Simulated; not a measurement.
# Ge4Re4La2, PBE: a self-consistent calculation at fixed positions

Program: an electronic-structure code (development build), plane waves with its own PAW datasets. The cell is a known structure type with other elements put in, then strained and with its atoms displaced. It was generated, and needn't be a real material.

## Input

Lengths are in Å, energies in eV and positions fractional. Keys for the starting density, mixing and convergence are left out.

```yaml
crystal:
  lattice:
    - [0.002804, 4.319879, -0.081581]
    - [4.403308, 0.002865, 0.040955]
    - [2.10135, 2.368396, -10.95819]
  atoms:
    - { symbol: Ge, position: [0.587043, 0.320233, 0.295963] }
    - { symbol: Ge, position: [0.404966, 0.602788, 0.709205] }
    - { symbol: Re, position: [0.941857, 0.65473, 0.580324] }
    - { symbol: Re, position: [0.976712, 0.241177, 0.462025] }
    - { symbol: Re, position: [0.401931, 0.210771, 0.588586] }
    - { symbol: Re, position: [0.490947, 0.761456, 0.426505] }
    - { symbol: La, position: [0.130324, 0.899048, 0.150745] }
    - { symbol: La, position: [0.864367, 0.038897, 0.845261] }
    - { symbol: Ge, position: [0.718091, 0.460045, 0.060738] }
    - { symbol: Ge, position: [0.282166, 0.551084, 0.91674] }
kpoints:
  mp_grid: { grid: [4, 4, 2], shift: [0.0, 0.5, 0.0] }
magnetization:
  spin_polarized: false
scf:
  occupations: { method: fermi_dirac }
  lower_state_search: "off"
hamiltonian:
  pseudopotentials: { kind: paw }
  xc: pbe
basis:
  ecutwfc: 420
```

## Result

- Free energy: -73154.2075 eV per cell, -7315.4208 eV per atom (its zero depends on the PAW datasets)
- Energy extrapolated to zero smearing: -73154.1067 eV per cell
- Valence electrons: 138
- k-points at the start of the run: 16
- Spin: not polarised

Electrons near each atom are the smooth valence density's integral over a sphere (radii in Å: Ge 1.40, Re 1.40, La 1.40). The spheres may overlap, only waves up to 11 Å⁻¹ are summed, and the values aren't ionic charges.

| Atom | Electrons |
|---|---|
| Ge 1 | 13.08 |
| Ge 2 | 13.54 |
| Re 3 | 13.85 |
| Re 4 | 13.78 |
| Re 5 | 13.84 |
| Re 6 | 13.56 |
| La 7 | 8.17 |
| La 8 | 8.25 |
| Ge 9 | 13.04 |
| Ge 10 | 13.18 |

Long-wave Fourier components of the smooth valence density, as its integral over the cell times exp(-iG·r), in electrons:

| h k l | d, Å | Re | Im |
|---|---|---|---|
| 0 0 1 | 10.931 | -22.7 | 6.70 |
| 0 0 2 | 5.465 | 19.2 | -3.30 |
| 0 1 0 | 4.332 | -26.6 | -2.00 |
| 0 1 1 | 4.301 | -19.0 | -1.56 |
| 1 0 1 | 4.266 | 19.4 | 4.03 |
| 1 0 0 | 4.206 | -14.0 | -1.75 |
| 0 1 -1 | 3.800 | 3.56 | 10.9 |
| 1 0 2 | 3.778 | 15.0 | -2.24 |
| 0 1 2 | 3.738 | -2.84 | 3.31 |
| 1 0 -1 | 3.654 | -12.1 | -0.72 |
| 0 0 3 | 3.643 | 0.96 | 3.31 |
| 1 0 3 | 3.132 | -12.7 | 6.26 |
| 0 1 -2 | 3.132 | -6.95 | -4.31 |
| 1 1 1 | 3.086 | 2.29 | 0.25 |

This state isn't known to be the ground state.
